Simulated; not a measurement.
# V2Cl4, PBE: a self-consistent calculation at fixed positions

Program: an electronic-structure code (development build), plane waves with its own PAW datasets. The cell is a known structure type with other elements put in, at an estimated volume. It was generated, and needn't be a real material.

## Input

Lengths are in Å, energies in eV and positions fractional. Keys for the starting density, mixing and convergence are left out.

```yaml
crystal:
  lattice:
    - [5.76339452, 0.0, 0.0]
    - [0.0, 5.76339452, 0.0]
    - [0.0, 0.0, 3.78857705]
  atoms:
    - { symbol: V, position: [0.0, 0.0, 0.0], spin: 2.0 }
    - { symbol: V, position: [0.5, 0.5, 0.5], spin: 2.0 }
    - { symbol: Cl, position: [0.304, 0.304, 0.0] }
    - { symbol: Cl, position: [0.696, 0.696, 0.0] }
    - { symbol: Cl, position: [0.804, 0.196, 0.5] }
    - { symbol: Cl, position: [0.196, 0.804, 0.5] }
kpoints:
  mp_grid: { grid: [3, 3, 5], shift: [0.0, 0.0, 0.5] }
magnetization:
  spin_polarized: true
scf:
  occupations: { method: fermi_dirac, width: 0.03 }
hamiltonian:
  pseudopotentials: { kind: paw }
  xc: pbe
basis:
  ecutwfc: 420
```

## Result

- Free energy: -10149.4701 eV per cell, -1691.5784 eV per atom (its zero depends on the PAW datasets)
- Energy extrapolated to zero smearing: -10149.4701 eV per cell
- Valence electrons: 54
- k-points at the start of the run: 9
- Spin: collinear
- Total spin moment of the cell: about 6.0 μB

Electrons near each atom are the smooth valence density's integral over a sphere (radii in Å: V 1.40, Cl 1.28). The spheres may overlap, only waves up to 11 Å⁻¹ are summed, and the values aren't ionic charges. The spin moments are the program's own, from other spheres that don't overlap.

| Atom | Electrons | Spin moment, μB |
|---|---|---|
| V 1 | 12.00 | 2.44 |
| V 2 | 12.00 | 2.44 |
| Cl 3 | 6.30 | 0.01 |
| Cl 4 | 6.30 | 0.01 |
| Cl 5 | 6.30 | 0.01 |
| Cl 6 | 6.30 | 0.01 |

Long-wave Fourier components of the smooth valence density, as the integral over the cell of the density times exp(-iG·r), in electrons:

| h k l | d, Å | Re | Im |
|---|---|---|---|
| 1 1 0 | 4.075 | 21.8 | 0.00 |
| 1 -1 0 | 4.075 | 21.8 | 0.00 |
| 0 1 1 | 3.166 | 12.3 | 0.00 |
| 0 1 -1 | 3.166 | 12.3 | 0.00 |
| 1 0 1 | 3.166 | 12.3 | 0.00 |
| 1 0 -1 | 3.166 | 12.3 | 0.00 |
| 0 2 0 | 2.882 | 6.08 | 0.00 |
| 2 0 0 | 2.882 | 6.08 | 0.00 |
| 1 1 1 | 2.775 | -11.1 | 0.00 |
| 1 1 -1 | 2.775 | -11.1 | 0.00 |
| 1 -1 1 | 2.775 | 11.1 | 0.00 |
| 1 -1 -1 | 2.775 | 11.1 | 0.00 |
| 1 2 0 | 2.578 | 6.47 | 0.00 |
| 1 -2 0 | 2.578 | -6.47 | 0.00 |

This state isn't known to be the ground state.
